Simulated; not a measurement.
# V4O6, r2SCAN +U: a self-consistent calculation at fixed positions

Program: an electronic-structure code (development build), plane waves with its own PAW datasets. The cell is strained, with displaced atoms. It was generated, and needn't be a real material.

## Input

Lengths are in Å, energies in eV and positions fractional. Keys for the starting density, mixing and convergence are left out.

```yaml
crystal:
  lattice:
    - [5.48796156, 0.01725555, -4.211e-05]
    - [3.25360449, 4.44038519, -0.04557866]
    - [3.24481488, 1.61236025, 4.26941881]
  atoms:
    - { symbol: V, position: [0.0974941, 0.08616477, 0.12030161], spin: 2.0 }
    - { symbol: V, position: [0.38498266, 0.41504459, 0.40299393], spin: 2.0 }
    - { symbol: V, position: [0.8848423, 0.8769183, 0.91725105], spin: 2.0 }
    - { symbol: V, position: [0.59444097, 0.61274034, 0.60914226], spin: 2.0 }
    - { symbol: O, position: [0.70788314, 0.80472027, 0.22313598] }
    - { symbol: O, position: [0.25720862, 0.69105945, 0.80259004] }
    - { symbol: O, position: [0.83586179, 0.22664761, 0.6905499] }
    - { symbol: O, position: [0.30602295, 0.20149309, 0.75553836] }
    - { symbol: O, position: [0.71622643, 0.31684349, 0.20087664] }
    - { symbol: O, position: [0.18835102, 0.7622133, 0.31180694] }
kpoints:
  mp_grid: { grid: [5, 4, 4], shift: [0.5, 0.5, 0.0] }
magnetization:
  spin_polarized: true
scf:
  occupations: { method: fermi_dirac }
hamiltonian:
  pseudopotentials: { kind: paw }
  xc: r2scan
  hubbard:
    projectors: all-electron-ortho-atomic
    sites: [{ species: V, l: d, u_eff: 1.2 }]
basis:
  ecutwfc: 500
```

## Result

- Free energy: -15055.7260 eV per cell, -1505.5726 eV per atom (its zero depends on the PAW datasets)
- Energy extrapolated to zero smearing: -15055.6989 eV per cell
- Valence electrons: 88
- k-points at the start of the run: 40
- Spin: collinear
- Total spin moment of the cell: about -0.1 μB

Electrons near each atom are the smooth valence density's integral over a sphere (radii in Å: V 1.40, O 0.95). The spheres may overlap, only waves up to 11 Å⁻¹ are summed, and the values aren't ionic charges. The spin moments are the program's own, from other spheres that don't overlap.

| Atom | Electrons | Spin moment, μB |
|---|---|---|
| V 1 | 16.62 | 0.84 |
| V 2 | 17.44 | 0.63 |
| V 3 | 17.63 | -0.54 |
| V 4 | 15.96 | -0.91 |
| O 5 | 6.70 | 0.07 |
| O 6 | 6.55 | 0.10 |
| O 7 | 6.16 | 0.09 |
| O 8 | 6.20 | -0.10 |
| O 9 | 6.48 | -0.09 |
| O 10 | 6.77 | -0.09 |

Long-wave Fourier components of the smooth valence density, as the integral over the cell of the density times exp(-iG·r), in electrons:

| h k l | d, Å | Re | Im |
|---|---|---|---|
| 1 1 1 | 4.694 | -1.40 | -0.82 |
| 0 0 1 | 4.286 | 0.47 | -1.12 |
| 0 1 0 | 4.164 | -0.01 | 3.18 |
| 1 0 0 | 4.109 | 0.04 | -0.48 |
| 1 1 0 | 3.755 | 19.2 | 1.43 |
| 1 0 1 | 3.727 | 18.3 | 1.48 |
| 0 1 1 | 3.680 | 19.4 | 0.39 |
| 1 1 2 | 2.787 | -34.2 | 2.89 |
| 1 2 1 | 2.731 | -33.8 | -0.56 |
| 2 1 1 | 2.717 | -33.8 | 0.83 |
| 0 1 -1 | 2.578 | 20.6 | 2.97 |
| 1 0 -1 | 2.537 | 19.1 | 3.84 |
| 1 -1 0 | 2.477 | 22.0 | 1.16 |
| 2 1 2 | 2.376 | -0.37 | 0.04 |

This state isn't known to be the ground state.
